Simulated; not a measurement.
# FeAlF5, a composed functional: a self-consistent calculation at fixed positions

Program: an electronic-structure code (development build), plane waves with its own PAW datasets. The cell is strained, with displaced atoms. It was generated, and needn't be a real material.

## Input

Lengths are in Å, energies in eV and positions fractional. Keys for the starting density, mixing and convergence are left out.

```yaml
crystal:
  lattice:
    - [-0.006601, 0.003696, 3.586189]
    - [3.728936, -3.112017, 1.78298]
    - [3.750446, 3.129873, -1.796765]
  atoms:
    - { symbol: Fe, position: [0.991344, 0.999299, 0.001822] }
    - { symbol: Al, position: [0.003958, 0.494067, 0.498826] }
    - { symbol: F, position: [0.984315, 0.747022, 0.743129] }
    - { symbol: F, position: [0.997617, 0.258456, 0.250422] }
    - { symbol: F, position: [0.503943, 0.498398, 0.499352] }
    - { symbol: F, position: [0.712753, 0.791696, 0.212452] }
    - { symbol: F, position: [0.291998, 0.209108, 0.787582] }
kpoints:
  mp_grid: { grid: [6, 4, 4], shift: [0.0, 0.0, 0.0] }
magnetization:
  spin_polarized: false
scf:
  occupations: { method: cold, width: 0.1787 }
  lower_state_search: "off"
hamiltonian:
  pseudopotentials: { kind: paw }
  xc: { exchange: { slater: 0.36, pbe: 0.64 }, correlation: lda }
basis:
  ecutwfc: 420
```

## Result

- Free energy: -9063.0098 eV per cell, -1294.7157 eV per atom (its zero depends on the PAW datasets)
- Energy extrapolated to zero smearing: -9063.0176 eV per cell
- Valence electrons: 54
- k-points at the start of the run: 52
- Spin: not polarised

Electrons near each atom are the smooth valence density's integral over a sphere (radii in Å: Fe 1.40, Al 1.40, F 0.96). The spheres may overlap, only waves up to 11 Å⁻¹ are summed, and the values aren't ionic charges.

| Atom | Electrons |
|---|---|
| Fe 1 | 15.48 |
| Al 2 | 4.52 |
| F 3 | 6.77 |
| F 4 | 6.79 |
| F 5 | 6.84 |
| F 6 | 6.74 |
| F 7 | 6.75 |

Long-wave Fourier components of the smooth valence density, as its integral over the cell times exp(-iG·r), in electrons:

| h k l | d, Å | Re | Im |
|---|---|---|---|
| 0 0 1 | 4.805 | 8.55 | -0.19 |
| 0 1 0 | 4.783 | 8.67 | -0.04 |
| 0 1 1 | 3.740 | 19.1 | -0.03 |
| 1 0 -1 | 3.238 | 5.79 | 0.81 |
| 1 1 0 | 3.229 | 4.70 | 0.77 |
| 0 1 -1 | 3.123 | 19.0 | -0.16 |
| 1 0 0 | 3.113 | 14.8 | 1.44 |
| 1 1 -1 | 3.107 | 14.8 | 1.19 |
| 0 0 2 | 2.403 | -3.22 | -0.57 |
| 1 0 -2 | 2.397 | -6.39 | 0.80 |
| 1 -1 -1 | 2.393 | -6.81 | 0.31 |
| 1 1 1 | 2.391 | -6.31 | 0.00 |
| 0 2 0 | 2.391 | -2.99 | 0.57 |
| 1 2 0 | 2.383 | -6.71 | 0.51 |

This state isn't known to be the ground state.
